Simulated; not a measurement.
# OsTi, PBE: a self-consistent calculation at fixed positions

Program: an electronic-structure code (development build), plane waves with its own PAW datasets. The cell matches entry 1523502 of the Crystallography Open Database, at 0.980 times its volume per atom.

## Input

Lengths are in Å, energies in eV and positions fractional. Keys for the starting density, mixing and convergence are left out.

```yaml
crystal:
  lattice:
    - [3.049199, 0.0, 0.0]
    - [0.0, 3.049199, 0.0]
    - [0.0, 0.0, 3.049199]
  atoms:
    - { symbol: Os, position: [0.0, 0.0, 0.0] }
    - { symbol: Ti, position: [0.5, 0.5, 0.5] }
kpoints:
  mp_grid: { grid: [6, 6, 6], shift: [0.5, 0.5, 0.5] }
magnetization:
  spin_polarized: false
scf:
  occupations: { method: fermi_dirac }
  lower_state_search: "off"
hamiltonian:
  pseudopotentials: { kind: paw }
  xc: pbe
basis:
  ecutwfc: 420
```

## Result

- Free energy: -13885.5639 eV per cell, -6942.7820 eV per atom (its zero depends on the PAW datasets)
- Energy extrapolated to zero smearing: -13885.5527 eV per cell
- Valence electrons: 28
- k-points at the start of the run: 10
- Spin: not polarised

Electrons near each atom are the smooth valence density's integral over a sphere (radii in Å: Os 1.40, Ti 1.40). The spheres may overlap, only waves up to 11 Å⁻¹ are summed, and the values aren't ionic charges.

| Atom | Electrons |
|---|---|
| Os 1 | 15.06 |
| Ti 2 | 11.46 |

Long-wave Fourier components of the smooth valence density, as its integral over the cell times exp(-iG·r), in electrons:

| h k l | d, Å | Re | Im |
|---|---|---|---|
| 0 0 1 | 3.049 | 1.84 | 0.00 |
| 0 1 0 | 3.049 | 1.84 | 0.00 |
| 1 0 0 | 3.049 | 1.84 | 0.00 |
| 0 1 1 | 2.156 | 11.0 | 0.00 |
| 0 1 -1 | 2.156 | 11.0 | 0.00 |
| 1 0 1 | 2.156 | 11.0 | 0.00 |
| 1 0 -1 | 2.156 | 11.0 | 0.00 |
| 1 1 0 | 2.156 | 11.0 | 0.00 |
| 1 -1 0 | 2.156 | 11.0 | 0.00 |
| 1 1 1 | 1.760 | -0.12 | 0.00 |
| 1 1 -1 | 1.760 | -0.12 | 0.00 |
| 1 -1 1 | 1.760 | -0.12 | 0.00 |
| 1 -1 -1 | 1.760 | -0.12 | 0.00 |
| 0 0 2 | 1.525 | 5.70 | 0.00 |

This state isn't known to be the ground state.
